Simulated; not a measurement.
# PdCoO2, r2SCAN with spin-orbit coupling: a self-consistent calculation at fixed positions

Program: an electronic-structure code (development build), plane waves with its own PAW datasets. The cell is strained, with displaced atoms. It was generated, and needn't be a real material.

## Input

Lengths are in Å, energies in eV and positions fractional. Keys for the starting density, mixing and convergence are left out.

```yaml
crystal:
  lattice:
    - [1.467972, 2.540123, 0.011715]
    - [-1.478911, 2.546438, 0.000373]
    - [0.027407, -1.680901, 6.151158]
  atoms:
    - { symbol: Pd, position: [0.991062, 0.040929, 0.994098], spin: 1, spin_axis: [-0.79676, -0.12222, -0.5918] }
    - { symbol: Co, position: [0.500152, 0.393962, 0.504064], spin: 3, spin_axis: [-0.79676, -0.12222, -0.5918] }
    - { symbol: O, position: [0.175651, 0.060221, 0.314653] }
    - { symbol: O, position: [0.886683, 0.87346, 0.672882] }
kpoints:
  mp_grid: { grid: [7, 7, 3], shift: [0.5, 0.0, 0.0] }
magnetization:
  noncollinear: true
  spin_orbit: true
scf:
  occupations: { method: fermi_dirac }
hamiltonian:
  pseudopotentials: { kind: paw_fr }
  xc: r2scan
basis:
  ecutwfc: 500
```

## Result

- Free energy: -13243.4380 eV per cell, -3310.8595 eV per atom (its zero depends on the PAW datasets)
- Energy extrapolated to zero smearing: -13243.3989 eV per cell
- Valence electrons: 47
- k-points at the start of the run: 147
- Spin: spinor wavefunctions
- Total spin moment of the cell: about (-2.9, -0.4, -2.1) μB

Electrons near each atom are the smooth valence density's integral over a sphere (radii in Å: Pd 1.40, Co 1.39, O 0.95). The spheres may overlap, only waves up to 11 Å⁻¹ are summed, and the values aren't ionic charges. The spin moments are the program's own, under a smooth weight round each atom that overlaps its neighbours', so an atom can show some of a neighbour's spin and they needn't add up to the total.

| Atom | Electrons | Spin moment (x, y, z), μB |
|---|---|---|
| Pd 1 | 17.34 | -0.06, -0.01, -0.05 |
| Co 2 | 17.21 | -2.21, -0.34, -1.64 |
| O 3 | 5.72 | -0.51, -0.08, -0.38 |
| O 4 | 5.77 | -0.48, -0.07, -0.35 |

Long-wave Fourier components of the smooth valence density, as its integral over the cell times exp(-iG·r), in electrons:

| h k l | d, Å | Re | Im |
|---|---|---|---|
| 0 0 1 | 6.155 | -4.29 | 0.79 |
| 0 0 2 | 3.078 | 18.7 | -0.20 |
| 0 1 0 | 2.529 | 7.08 | -8.14 |
| 1 0 0 | 2.524 | 3.28 | -0.37 |
| 1 1 -1 | 2.518 | 7.65 | -9.72 |
| 0 1 -1 | 2.465 | 18.8 | 4.46 |
| 1 1 0 | 2.455 | 18.7 | 5.00 |
| 1 0 -1 | 2.448 | 23.8 | -0.34 |
| 1 0 1 | 2.237 | 12.3 | 1.60 |
| 0 1 1 | 2.231 | 11.0 | 2.92 |
| 1 1 -2 | 2.223 | 10.4 | 4.88 |
| 0 1 -2 | 2.105 | -5.98 | -9.93 |
| 1 1 1 | 2.099 | -6.11 | -7.60 |
| 1 0 -2 | 2.087 | -8.05 | 1.08 |

A later search on this cell and these settings reached a state 12 meV per atom lower, so the state above isn't the ground state.
